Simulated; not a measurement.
# NGeCa3, r2SCAN: a self-consistent calculation at fixed positions

Program: an electronic-structure code (development build), plane waves with its own PAW datasets. The cell is strained, with displaced atoms. It was generated, and needn't be a real material.

## Input

Lengths are in Å, energies in eV and positions fractional. Keys for the starting density, mixing and convergence are left out.

```yaml
crystal:
  lattice:
    - [4.779427, 0.040951, -0.031451]
    - [0.040951, 4.76492, 0.028083]
    - [-0.031451, 0.028083, 4.834005]
  atoms:
    - { symbol: "N", position: [0.483596, 0.514374, 0.498901] }
    - { symbol: Ge, position: [0.028921, 0.018455, 0.994299] }
    - { symbol: Ca, position: [0.000132, 0.505777, 0.510533] }
    - { symbol: Ca, position: [0.496497, 0.016195, 0.472883] }
    - { symbol: Ca, position: [0.495215, 0.468795, 0.010251] }
kpoints:
  mp_grid: { grid: [4, 4, 4], shift: [0.5, 0.5, 0.5] }
magnetization:
  spin_polarized: false
scf:
  occupations: { method: gaussian, width: 0.1047 }
  lower_state_search: "off"
hamiltonian:
  pseudopotentials: { kind: paw }
  xc: r2scan
basis:
  ecutwfc: 500
```

## Result

- Free energy: -10156.8016 eV per cell, -2031.3603 eV per atom (its zero depends on the PAW datasets)
- Energy extrapolated to zero smearing: -10156.7857 eV per cell
- Valence electrons: 49
- k-points at the start of the run: 32
- Spin: not polarised

Electrons near each atom are the smooth valence density's integral over a sphere (radii in Å: N 1.02, Ge 1.40, Ca 1.40). The spheres may overlap, only waves up to 11 Å⁻¹ are summed, and the values aren't ionic charges.

| Atom | Electrons |
|---|---|
| N 1 | 4.81 |
| Ge 2 | 12.83 |
| Ca 3 | 8.54 |
| Ca 4 | 8.55 |
| Ca 5 | 8.55 |

Long-wave Fourier components of the smooth valence density, as its integral over the cell times exp(-iG·r), in electrons:

| h k l | d, Å | Re | Im |
|---|---|---|---|
| 0 0 1 | 4.833 | -0.09 | -0.88 |
| 1 0 0 | 4.779 | -0.34 | -3.07 |
| 0 1 0 | 4.764 | -0.11 | -2.95 |
| 1 0 -1 | 3.421 | 7.95 | -3.77 |
| 0 1 1 | 3.413 | 8.23 | -3.04 |
| 1 1 0 | 3.403 | 7.62 | -0.91 |
| 1 0 1 | 3.376 | 7.94 | 0.72 |
| 0 1 -1 | 3.373 | 8.49 | -1.71 |
| 1 -1 0 | 3.345 | 8.03 | -1.89 |
| 1 1 -1 | 2.784 | 20.8 | -2.69 |
| 1 1 1 | 2.781 | 21.2 | -1.69 |
| 1 -1 -1 | 2.773 | 21.6 | -1.78 |
| 1 -1 1 | 2.728 | 21.1 | -0.76 |
| 0 0 2 | 2.417 | 24.5 | 1.00 |

This state isn't known to be the ground state.
